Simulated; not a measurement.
# O3PbTi, revPBE0: a self-consistent calculation at fixed positions

Program: an electronic-structure code (development build), plane waves with its own PAW datasets. The cell is strained, with displaced atoms. It was generated, and needn't be a real material.

## Input

Lengths are in Å, energies in eV and positions fractional. Keys for the starting density, mixing and convergence are left out.

```yaml
crystal:
  lattice:
    - [3.97264066, 0.01951841, 0.02918492]
    - [0.01951841, 3.93926336, 0.00638871]
    - [0.03091109, 0.00676657, 4.07601419]
  atoms:
    - { symbol: O, position: [0.49942521, 0.00946496, 0.61181037] }
    - { symbol: O, position: [0.00444801, 0.5021489, 0.62182779] }
    - { symbol: O, position: [0.50426031, 0.49259772, 0.13159671] }
    - { symbol: Pb, position: [0.00296889, 0.99899395, 0.00555516] }
    - { symbol: Ti, position: [0.49505104, 0.49722222, 0.5246991], spin: 1.0 }
kpoints:
  mp_grid: { grid: [3, 3, 3], shift: [0, 0, 0] }
magnetization:
  spin_polarized: true
scf:
  occupations: { method: fermi_dirac, width: 0.0118 }
hamiltonian:
  pseudopotentials: { kind: paw }
  xc: revpbe0
basis:
  ecutwfc: 420
```

## Result

The hybrid ran on the mesh above. Its free energy and density were then corrected to a 5×5×5 mesh, by adding the change that a revPBE run showed between the two meshes.

- Free energy: -16125.2844 eV per cell, -3225.0569 eV per atom (its zero depends on the PAW datasets)
- Valence electrons: 44
- k-points at the start of the run: 14
- Spin: collinear, with every site's spin moment under 0.01 μB

Electrons near each atom are the smooth valence density's integral over a sphere (radii in Å: O 0.95, Pb 1.40, Ti 1.40). The spheres may overlap, only waves up to 11 Å⁻¹ are summed, and the values aren't ionic charges.

| Atom | Electrons |
|---|---|
| O 1 | 5.75 |
| O 2 | 5.74 |
| O 3 | 5.89 |
| Pb 4 | 11.79 |
| Ti 5 | 12.47 |

Long-wave Fourier components of the smooth valence density, as the integral over the cell of the density times exp(-iG·r), in electrons:

| h k l | d, Å | Re | Im |
|---|---|---|---|
| 0 0 1 | 4.076 | -3.33 | 4.12 |
| 1 0 0 | 3.972 | -4.31 | -0.47 |
| 0 1 0 | 3.939 | -4.32 | -0.58 |
| 1 0 1 | 2.866 | 11.4 | 2.38 |
| 0 1 1 | 2.837 | 10.7 | 1.87 |
| 0 1 -1 | 2.828 | 10.6 | -1.49 |
| 1 0 -1 | 2.824 | 10.8 | -1.83 |
| 1 1 0 | 2.811 | 9.36 | 0.77 |
| 1 -1 0 | 2.783 | 9.26 | -0.61 |
| 1 1 1 | 2.328 | 7.58 | -7.60 |
| 1 -1 1 | 2.307 | 7.61 | -7.21 |
| 1 1 -1 | 2.300 | 7.93 | 6.38 |
| 1 -1 -1 | 2.290 | 7.73 | 6.64 |
| 0 0 2 | 2.038 | 9.36 | -11.2 |

This state isn't known to be the ground state. A hybrid can settle in a wrong state on a partly filled d or f shell, so these values are doubtful.
